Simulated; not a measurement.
# NiSnF6, a composed functional: a self-consistent calculation at fixed positions

Program: an electronic-structure code (development build), plane waves with its own PAW datasets. The cell matches entry 1537436 of the Crystallography Open Database, at 0.992 times its volume per atom.

## Input

Lengths are in Å, energies in eV and positions fractional. Keys for the starting density, mixing and convergence are left out.

```yaml
crystal:
  lattice:
    - [2.569443, -4.450402, 0.0]
    - [-2.569443, 1.483464, 4.575992]
    - [-2.569443, -4.450402, 0.0]
  atoms:
    - { symbol: Ni, position: [0.0, 0.5, 0.5], spin: 2.0 }
    - { symbol: Sn, position: [0.0, 0.0, 0.0] }
    - { symbol: F, position: [0.44, 0.249, 0.579] }
    - { symbol: F, position: [0.828, 0.249, 0.981] }
    - { symbol: F, position: [0.23, 0.249, 0.191] }
    - { symbol: F, position: [0.56, 0.751, 0.421] }
    - { symbol: F, position: [0.172, 0.751, 0.019] }
    - { symbol: F, position: [0.77, 0.751, 0.809] }
kpoints:
  mp_grid: { grid: [5, 4, 4], shift: [0.5, 0.0, 0.5] }
magnetization:
  spin_polarized: true
scf:
  occupations: { method: fermi_dirac }
hamiltonian:
  pseudopotentials: { kind: paw }
  xc: { exchange: { pbe: 0.17, rpw86: 0.83 }, correlation: vwn5 }
basis:
  ecutwfc: 420
```

## Result

- Free energy: -16956.2137 eV per cell, -2119.5267 eV per atom (its zero depends on the PAW datasets)
- Energy extrapolated to zero smearing: -16956.2133 eV per cell
- Valence electrons: 74
- k-points at the start of the run: 40
- Spin: collinear
- Total spin moment of the cell: about 2.0 μB

Electrons near each atom are the smooth valence density's integral over a sphere (radii in Å: Ni 1.38, Sn 1.40, F 0.96). The spheres may overlap, only waves up to 11 Å⁻¹ are summed, and the values aren't ionic charges. The spin moments are the program's own, from other spheres that don't overlap.

| Atom | Electrons | Spin moment, μB |
|---|---|---|
| Ni 1 | 16.47 | 1.70 |
| Sn 2 | 12.98 | 0.00 |
| F 3 | 6.72 | 0.04 |
| F 4 | 6.72 | 0.04 |
| F 5 | 6.72 | 0.04 |
| F 6 | 6.72 | 0.04 |
| F 7 | 6.72 | 0.04 |
| F 8 | 6.72 | 0.04 |

Long-wave Fourier components of the smooth valence density, as its integral over the cell times exp(-iG·r), in electrons:

| h k l | d, Å | Re | Im |
|---|---|---|---|
| 0 1 0 | 4.576 | -4.76 | 0.00 |
| 1 -1 0 | 4.234 | 0.89 | 0.00 |
| 0 0 1 | 4.234 | 0.89 | 0.00 |
| 1 0 1 | 4.234 | 0.89 | 0.00 |
| 0 1 1 | 3.734 | 19.7 | 0.00 |
| 1 0 0 | 3.734 | 19.7 | 0.00 |
| 1 -1 1 | 3.734 | 19.7 | 0.00 |
| 0 1 -1 | 2.718 | 23.7 | 0.00 |
| 1 1 1 | 2.718 | 23.7 | 0.00 |
| 1 -2 0 | 2.718 | 23.7 | 0.00 |
| 2 -1 1 | 2.569 | 6.17 | 0.00 |
| 1 0 2 | 2.569 | 6.17 | 0.00 |
| 1 -1 -1 | 2.569 | 6.17 | 0.00 |
| 0 2 1 | 2.337 | -9.82 | 0.00 |

This state isn't known to be the ground state.
